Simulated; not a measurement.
# V4Pd2O8, PBE +U: a self-consistent calculation at fixed positions

Program: an electronic-structure code (development build), plane waves with its own PAW datasets. The cell is a known structure type with other elements put in, at an estimated volume. It was generated, and needn't be a real material.

## Input

Lengths are in Å, energies in eV and positions fractional. Keys for the starting density, mixing and convergence are left out.

```yaml
crystal:
  lattice:
    - [0.0, 4.22778301, 4.22778301]
    - [4.22778301, 0.0, 4.22778301]
    - [4.22778301, 4.22778301, 0.0]
  atoms:
    - { symbol: V, position: [0.5, 0.5, 0.5], spin: -2.0 }
    - { symbol: V, position: [0.0, 0.5, 0.5], spin: -2.0 }
    - { symbol: V, position: [0.5, 0.5, 0.0], spin: -2.0 }
    - { symbol: V, position: [0.5, 0.0, 0.5], spin: -2.0 }
    - { symbol: Pd, position: [0.875, 0.875, 0.875], spin: 1.0 }
    - { symbol: Pd, position: [0.125, 0.125, 0.125], spin: 1.0 }
    - { symbol: O, position: [0.25, 0.25, 0.25] }
    - { symbol: O, position: [0.25, 0.75, 0.75] }
    - { symbol: O, position: [0.25, 0.25, 0.75] }
    - { symbol: O, position: [0.75, 0.25, 0.75] }
    - { symbol: O, position: [0.75, 0.25, 0.25] }
    - { symbol: O, position: [0.75, 0.75, 0.75] }
    - { symbol: O, position: [0.25, 0.75, 0.25] }
    - { symbol: O, position: [0.75, 0.75, 0.25] }
kpoints:
  mp_grid: { grid: [4, 4, 4], shift: [0.0, 0.0, 0.0] }
magnetization:
  spin_polarized: true
scf:
  occupations: { method: fermi_dirac }
hamiltonian:
  pseudopotentials: { kind: paw }
  xc: pbe
  hubbard:
    projectors: all-electron-ortho-atomic
    sites:
      - { species: Pd, l: d, u: 2.12, j: 0.69 }
      - { species: V, l: d, u: 2.04, j: 0.77 }
total_charge: 1
basis:
  ecutwfc: 420
```

## Result

- Free energy: -30138.8099 eV per cell, -2152.7721 eV per atom (its zero depends on the PAW datasets)
- Energy extrapolated to zero smearing: -30138.7002 eV per cell
- Valence electrons: 135
- k-points at the start of the run: 8
- Spin: collinear
- Total spin moment of the cell: about -3.6 μB

Electrons near each atom are the smooth valence density's integral over a sphere (radii in Å: V 1.40, Pd 1.40, O 0.95). The spheres may overlap, only waves up to 11 Å⁻¹ are summed, and the values aren't ionic charges. The spin moments are the program's own, from other spheres that don't overlap.

| Atom | Electrons | Spin moment, μB |
|---|---|---|
| V 1 | 12.29 | -1.41 |
| V 2 | 12.29 | -1.41 |
| V 3 | 12.29 | -1.41 |
| V 4 | 12.29 | -1.41 |
| Pd 5 | 18.50 | 0.84 |
| Pd 6 | 18.50 | 0.84 |
| O 7 | 5.75 | 0.13 |
| O 8 | 5.75 | 0.13 |
| O 9 | 5.75 | 0.13 |
| O 10 | 5.75 | 0.13 |
| O 11 | 5.75 | 0.13 |
| O 12 | 5.75 | 0.13 |
| O 13 | 5.75 | 0.13 |
| O 14 | 5.75 | 0.13 |

Long-wave Fourier components of the smooth valence density, as its integral over the cell times exp(-iG·r), in electrons:

| h k l | d, Å | Re | Im |
|---|---|---|---|
| 0 0 1 | 4.882 | -0.13 | 0.00 |
| 0 1 0 | 4.882 | -0.13 | 0.00 |
| 1 0 0 | 4.882 | -0.13 | 0.00 |
| 1 1 1 | 4.882 | 0.13 | 0.00 |
| 0 1 -1 | 2.990 | 22.9 | 0.00 |
| 1 0 -1 | 2.990 | 22.9 | 0.00 |
| 1 1 2 | 2.990 | -22.9 | 0.00 |
| 1 2 1 | 2.990 | -22.9 | 0.00 |
| 1 -1 0 | 2.990 | 22.9 | 0.00 |
| 2 1 1 | 2.990 | -22.9 | 0.00 |
| 0 1 2 | 2.549 | -28.7 | 0.00 |
| 0 2 1 | 2.549 | -28.7 | 0.00 |
| 1 0 2 | 2.549 | -28.7 | 0.00 |
| 1 1 -1 | 2.549 | 28.7 | 0.00 |

This state isn't known to be the ground state.
